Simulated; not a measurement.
# Sc2Si2O7, PBE: a self-consistent calculation at fixed positions

Program: an electronic-structure code (development build), plane waves with its own PAW datasets. The cell is strained, with displaced atoms. It was generated, and needn't be a real material.

## Input

Lengths are in Å, energies in eV and positions fractional. Keys for the starting density, mixing and convergence are left out.

```yaml
crystal:
  lattice:
    - [3.254313, 4.208745, 0.069383]
    - [3.424946, -4.339206, -0.048063]
    - [1.081313, -0.0846, -4.684971]
  atoms:
    - { symbol: Sc, position: [0.307699, 0.70504, 0.5022] }
    - { symbol: Sc, position: [0.698891, 0.301336, 0.49836] }
    - { symbol: Si, position: [0.228051, 0.224816, 0.060209] }
    - { symbol: Si, position: [0.779062, 0.773831, 0.929999] }
    - { symbol: O, position: [0.998627, 0.999671, 0.00033] }
    - { symbol: O, position: [0.403474, 0.403088, 0.765646] }
    - { symbol: O, position: [0.601683, 0.601878, 0.228459] }
    - { symbol: O, position: [0.399624, 0.098762, 0.26245] }
    - { symbol: O, position: [0.895054, 0.597777, 0.732891] }
    - { symbol: O, position: [0.602884, 0.890907, 0.736166] }
    - { symbol: O, position: [0.096838, 0.403843, 0.269316] }
kpoints:
  mp_grid: { grid: [4, 4, 4], shift: [0.5, 0.5, 0.5] }
magnetization:
  spin_polarized: false
scf:
  occupations: { method: fermi_dirac, width: 0.0961 }
  lower_state_search: "off"
hamiltonian:
  pseudopotentials: { kind: paw }
  xc: pbe
basis:
  ecutwfc: 420
```

## Result

- Free energy: -9531.4843 eV per cell, -866.4986 eV per atom (its zero depends on the PAW datasets)
- Energy extrapolated to zero smearing: -9531.4843 eV per cell
- Valence electrons: 72
- k-points at the start of the run: 32
- Spin: not polarised

Electrons near each atom are the smooth valence density's integral over a sphere (radii in Å: Sc 1.40, Si 1.40, O 0.95). The spheres may overlap, only waves up to 11 Å⁻¹ are summed, and the values aren't ionic charges.

| Atom | Electrons |
|---|---|
| Sc 1 | 9.60 |
| Sc 2 | 9.59 |
| Si 3 | 7.06 |
| Si 4 | 7.56 |
| O 5 | 6.01 |
| O 6 | 5.86 |
| O 7 | 5.86 |
| O 8 | 5.86 |
| O 9 | 5.82 |
| O 10 | 5.88 |
| O 11 | 5.76 |

Long-wave Fourier components of the smooth valence density, as its integral over the cell times exp(-iG·r), in electrons:

| h k l | d, Å | Re | Im |
|---|---|---|---|
| 0 1 0 | 5.260 | -8.29 | 0.61 |
| 1 0 0 | 5.099 | -8.50 | 0.61 |
| 0 0 1 | 4.687 | -8.06 | 0.15 |
| 1 -1 0 | 4.270 | 0.81 | -0.04 |
| 0 1 1 | 3.898 | 1.78 | -0.29 |
| 1 0 1 | 3.756 | 2.00 | -0.17 |
| 1 1 0 | 3.255 | -0.37 | -0.99 |
| 1 0 -1 | 3.209 | 14.7 | 0.21 |
| 0 1 -1 | 3.202 | 15.0 | 0.30 |
| 1 -1 -1 | 3.201 | 19.0 | -0.83 |
| 1 -1 1 | 3.114 | 18.0 | 0.56 |
| 1 1 1 | 3.002 | -15.8 | 0.67 |
| 1 -2 0 | 2.640 | 7.49 | -0.20 |
| 0 2 0 | 2.630 | 1.53 | 0.41 |

This state isn't known to be the ground state.
